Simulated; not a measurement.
# In2Sm2Ag4, PBE: a self-consistent calculation at fixed positions

Program: an electronic-structure code (development build), plane waves with its own PAW datasets. The cell matches entry 1509651 of the Crystallography Open Database, at 0.968 times its volume per atom.

## Input

Lengths are in Å, energies in eV and positions fractional. Keys for the starting density, mixing and convergence are left out.

```yaml
crystal:
  lattice:
    - [0.0, 6.92465241, 6.92465241]
    - [3.4623262, 0.0, 3.4623262]
    - [3.4623262, 3.4623262, 0.0]
  atoms:
    - { symbol: In, position: [0.0, 0.0, 0.0] }
    - { symbol: In, position: [0.5, 0.0, 0.0] }
    - { symbol: Sm, position: [0.25, 0.5, 0.5], spin: 5.0 }
    - { symbol: Sm, position: [0.75, 0.5, 0.5], spin: -5.0 }
    - { symbol: Ag, position: [0.125, 0.25, 0.25] }
    - { symbol: Ag, position: [0.625, 0.25, 0.25] }
    - { symbol: Ag, position: [0.375, 0.75, 0.75] }
    - { symbol: Ag, position: [0.875, 0.75, 0.75] }
kpoints:
  mp_grid: { grid: [3, 5, 5], shift: [0.5, 0.5, 0.5] }
magnetization:
  spin_polarized: true
scf:
  occupations: { method: fermi_dirac, width: 0.0166 }
hamiltonian:
  pseudopotentials: { kind: paw }
  xc: pbe
basis:
  ecutwfc: 420
```

## Result

- Free energy: -58048.8035 eV per cell, -7256.1004 eV per atom (its zero depends on the PAW datasets)
- Energy extrapolated to zero smearing: -58048.7947 eV per cell
- Valence electrons: 134
- k-points at the start of the run: 38 (the crystal's symmetry wasn't imposed)
- Spin: collinear
- Total spin moment of the cell: about 0.0 μB

Electrons near each atom are the smooth valence density's integral over a sphere (radii in Å: In 1.40, Sm 1.40, Ag 1.40). The spheres may overlap, only waves up to 11 Å⁻¹ are summed, and the values aren't ionic charges. The spin moments are the program's own, from other spheres that don't overlap.

| Atom | Electrons | Spin moment, μB |
|---|---|---|
| In 1 | 11.51 | 0.00 |
| In 2 | 11.51 | 0.00 |
| Sm 3 | 13.84 | 5.52 |
| Sm 4 | 13.84 | -5.52 |
| Ag 5 | 18.16 | 0.01 |
| Ag 6 | 18.16 | -0.01 |
| Ag 7 | 18.16 | 0.01 |
| Ag 8 | 18.16 | -0.01 |

Long-wave Fourier components of the smooth valence density, as its integral over the cell times exp(-iG·r), in electrons:

| h k l | d, Å | Re | Im |
|---|---|---|---|
| 2 0 0 | 3.998 | -3.25 | 0.00 |
| 2 1 1 | 3.998 | -3.26 | 0.00 |
| 0 0 1 | 3.998 | -3.25 | 0.00 |
| 0 1 0 | 3.998 | -3.25 | 0.00 |
| 2 0 1 | 3.462 | -18.7 | 0.00 |
| 2 1 0 | 3.462 | -18.7 | 0.00 |
| 0 1 1 | 3.462 | -18.8 | 0.00 |
| 4 1 1 | 2.448 | 68.5 | 0.00 |
| 2 0 -1 | 2.448 | 68.5 | 0.00 |
| 2 -1 0 | 2.448 | 68.4 | 0.00 |
| 2 1 2 | 2.448 | 68.4 | 0.00 |
| 2 2 1 | 2.448 | 68.5 | 0.00 |
| 0 1 -1 | 2.448 | 68.4 | 0.00 |
| 4 1 0 | 2.088 | -1.09 | 0.00 |

This state isn't known to be the ground state. An open f shell has many self-consistent states, and a run often ends in a higher one.
